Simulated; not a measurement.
# PbNCa3, PBE: a self-consistent calculation at fixed positions

Program: an electronic-structure code (development build), plane waves with its own PAW datasets. The cell is disordered. It was generated, and needn't be a real material.

## Input

Lengths are in Å, energies in eV and positions fractional. Keys for the starting density, mixing and convergence are left out.

```yaml
crystal:
  lattice:
    - [4.590262, -0.179091, -0.415383]
    - [0.53419, 6.26473, 0.219868]
    - [0.493667, 0.700711, 4.758149]
  atoms:
    - { symbol: Pb, position: [0.525365, 0.582336, 0.28961] }
    - { symbol: "N", position: [0.017704, 0.727144, 0.247174] }
    - { symbol: Ca, position: [0.770963, 0.117469, 0.243176] }
    - { symbol: Ca, position: [0.280318, 0.073906, 0.75694] }
    - { symbol: Ca, position: [0.963957, 0.554192, 0.789802] }
kpoints:
  mp_grid: { grid: [4, 3, 4], shift: [0.5, 0.5, 0.5] }
magnetization:
  spin_polarized: false
scf:
  occupations: { method: fermi_dirac }
  lower_state_search: "off"
hamiltonian:
  pseudopotentials: { kind: paw }
  xc: pbe
basis:
  ecutwfc: 420
```

## Result

- Free energy: -17740.1705 eV per cell, -3548.0341 eV per atom (its zero depends on the PAW datasets)
- Energy extrapolated to zero smearing: -17740.1058 eV per cell
- Valence electrons: 49
- k-points at the start of the run: 24
- Spin: not polarised

Electrons near each atom are the smooth valence density's integral over a sphere (radii in Å: Pb 1.40, N 1.02, Ca 1.40). The spheres may overlap, only waves up to 11 Å⁻¹ are summed, and the values aren't ionic charges.

| Atom | Electrons |
|---|---|
| Pb 1 | 12.06 |
| N 2 | 4.52 |
| Ca 3 | 8.47 |
| Ca 4 | 8.41 |
| Ca 5 | 8.46 |

Long-wave Fourier components of the smooth valence density, as its integral over the cell times exp(-iG·r), in electrons:

| h k l | d, Å | Re | Im |
|---|---|---|---|
| 0 1 0 | 6.174 | -5.26 | 3.89 |
| 0 0 1 | 4.749 | 0.02 | -7.42 |
| 1 0 0 | 4.608 | 0.82 | 3.01 |
| 0 1 1 | 4.160 | 6.03 | 2.61 |
| 1 1 0 | 3.770 | 1.63 | -1.86 |
| 1 -1 0 | 3.621 | 0.12 | -5.05 |
| 0 1 -1 | 3.464 | -3.65 | -3.74 |
| 1 0 -1 | 3.308 | -7.71 | -7.94 |
| 1 0 1 | 3.306 | 14.8 | 7.88 |
| 1 1 1 | 3.131 | 3.61 | -17.8 |
| 0 2 0 | 3.087 | 8.94 | -21.4 |
| 1 -1 -1 | 3.046 | -15.0 | 4.49 |
| 0 2 1 | 2.843 | -4.15 | 6.53 |
| 1 1 -1 | 2.801 | -8.65 | 18.6 |

This state isn't known to be the ground state.
